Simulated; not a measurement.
# PFCa2, PBE: a self-consistent calculation at fixed positions

Program: an electronic-structure code (development build), plane waves with its own PAW datasets. The cell is a known structure type with other elements put in, at an estimated volume. It was generated, and needn't be a real material.

## Input

Lengths are in Å, energies in eV and positions fractional. Keys for the starting density, mixing and convergence are left out.

```yaml
crystal:
  lattice:
    - [1.924754, 3.333768, 0.0]
    - [-1.924754, 3.333768, 0.0]
    - [-1.924754, 1.111253, 6.504854]
  atoms:
    - { symbol: P, position: [0.5, 0.0, 0.5] }
    - { symbol: F, position: [0.0, 0.0, 0.0] }
    - { symbol: Ca, position: [0.2313, 0.5374, 0.6939] }
    - { symbol: Ca, position: [0.7687, 0.4626, 0.3061] }
kpoints:
  mp_grid: { grid: [6, 6, 3], shift: [0.0, 0.0, 0.5] }
magnetization:
  spin_polarized: false
scf:
  occupations: { method: cold, width: 0.0516 }
  lower_state_search: "off"
hamiltonian:
  pseudopotentials: { kind: paw }
  xc: pbe
basis:
  ecutwfc: 420
```

## Result

- Free energy: -5201.6937 eV per cell, -1300.4234 eV per atom (its zero depends on the PAW datasets)
- Energy extrapolated to zero smearing: -5201.6937 eV per cell
- Valence electrons: 32
- k-points at the start of the run: 34
- Spin: not polarised

Electrons near each atom are the smooth valence density's integral over a sphere (radii in Å: P 1.39, F 0.96, Ca 1.40). The spheres may overlap, only waves up to 11 Å⁻¹ are summed, and the values aren't ionic charges.

| Atom | Electrons |
|---|---|
| P 1 | 4.98 |
| F 2 | 6.63 |
| Ca 3 | 8.69 |
| Ca 4 | 8.69 |

Long-wave Fourier components of the smooth valence density, as its integral over the cell times exp(-iG·r), in electrons:

| h k l | d, Å | Re | Im |
|---|---|---|---|
| 0 0 1 | 6.505 | -3.48 | 0.00 |
| 0 1 1 | 3.286 | 4.89 | 0.00 |
| 1 0 0 | 3.286 | 4.89 | 0.00 |
| 1 1 0 | 3.286 | 4.89 | 0.00 |
| 0 0 2 | 3.252 | -1.05 | 0.00 |
| 1 0 -1 | 3.155 | -3.56 | 0.00 |
| 0 1 0 | 3.155 | -3.56 | 0.00 |
| 1 1 1 | 3.155 | -3.56 | 0.00 |
| 0 1 2 | 2.752 | 16.2 | 0.00 |
| 1 0 1 | 2.752 | 16.2 | 0.00 |
| 1 1 -1 | 2.752 | 16.2 | 0.00 |
| 1 0 -2 | 2.535 | 9.19 | 0.00 |
| 0 1 -1 | 2.535 | 9.19 | 0.00 |
| 1 1 2 | 2.535 | 9.19 | 0.00 |

This state isn't known to be the ground state.
